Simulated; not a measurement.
# In2Si2K2S8, r2SCAN: a self-consistent calculation at fixed positions

Program: an electronic-structure code (development build), plane waves with its own PAW datasets. The cell is a known structure type with other elements put in, at an estimated volume. It was generated, and needn't be a real material.

## Input

Lengths are in Å, energies in eV and positions fractional. Keys for the starting density, mixing and convergence are left out.

```yaml
crystal:
  lattice:
    - [6.36877, 0.0, 0.0]
    - [0.0, 6.523381, 0.0]
    - [-2.599501, 0.0, 8.081946]
  atoms:
    - { symbol: In, position: [0.27007, 0.21137, 0.44926] }
    - { symbol: In, position: [0.72993, 0.71137, 0.55074] }
    - { symbol: Si, position: [0.7165, 0.1785, 0.32] }
    - { symbol: Si, position: [0.2835, 0.6785, 0.68] }
    - { symbol: K, position: [0.2251, 0.1914, 0.934] }
    - { symbol: K, position: [0.7749, 0.6914, 0.066] }
    - { symbol: S, position: [0.4811, 0.9418, 0.7095] }
    - { symbol: S, position: [0.5189, 0.4418, 0.2905] }
    - { symbol: S, position: [0.5205, 0.4424, 0.7267] }
    - { symbol: S, position: [0.4795, 0.9424, 0.2733] }
    - { symbol: S, position: [0.9116, 0.1777, 0.1645] }
    - { symbol: S, position: [0.0884, 0.6777, 0.8355] }
    - { symbol: S, position: [0.0858, 0.6324, 0.4343] }
    - { symbol: S, position: [0.9142, 0.1324, 0.5657] }
kpoints:
  mp_grid: { grid: [3, 3, 3], shift: [0.5, 0.0, 0.5] }
magnetization:
  spin_polarized: false
scf:
  occupations: { method: fermi_dirac }
  lower_state_search: "off"
hamiltonian:
  pseudopotentials: { kind: paw }
  xc: r2scan
basis:
  ecutwfc: 500
```

## Result

- Free energy: -22846.1591 eV per cell, -1631.8685 eV per atom (its zero depends on the PAW datasets)
- Energy extrapolated to zero smearing: -22846.1582 eV per cell
- Valence electrons: 100
- k-points at the start of the run: 10
- Spin: not polarised

Electrons near each atom are the smooth valence density's integral over a sphere (radii in Å: In 1.40, Si 1.40, K 1.40, S 1.32). The spheres may overlap, only waves up to 11 Å⁻¹ are summed, and the values aren't ionic charges.

| Atom | Electrons |
|---|---|
| In 1 | 11.12 |
| In 2 | 11.12 |
| Si 3 | 4.33 |
| Si 4 | 4.33 |
| K 5 | 7.82 |
| K 6 | 7.82 |
| S 7 | 5.44 |
| S 8 | 5.44 |
| S 9 | 5.43 |
| S 10 | 5.43 |
| S 11 | 5.45 |
| S 12 | 5.45 |
| S 13 | 5.43 |
| S 14 | 5.43 |

Long-wave Fourier components of the smooth valence density, as its integral over the cell times exp(-iG·r), in electrons:

| h k l | d, Å | Re | Im |
|---|---|---|---|
| 0 0 1 | 8.082 | -19.0 | 0.00 |
| 1 0 0 | 6.063 | -4.21 | 0.00 |
| 1 0 -1 | 5.772 | -0.69 | 0.00 |
| 0 1 1 | 5.076 | -9.29 | -2.68 |
| 0 1 -1 | 5.076 | 9.29 | 2.68 |
| 1 1 0 | 4.441 | -19.1 | -4.57 |
| 1 -1 0 | 4.441 | 19.1 | -4.57 |
| 1 1 -1 | 4.323 | 5.18 | -2.10 |
| 1 -1 -1 | 4.323 | -5.18 | -2.10 |
| 1 0 1 | 4.263 | 9.42 | 0.00 |
| 0 0 2 | 4.041 | 8.22 | 0.00 |
| 1 0 -2 | 3.970 | -8.21 | 0.00 |
| 1 1 1 | 3.569 | 3.02 | -1.32 |
| 1 -1 1 | 3.569 | -3.02 | -1.32 |

This state isn't known to be the ground state.
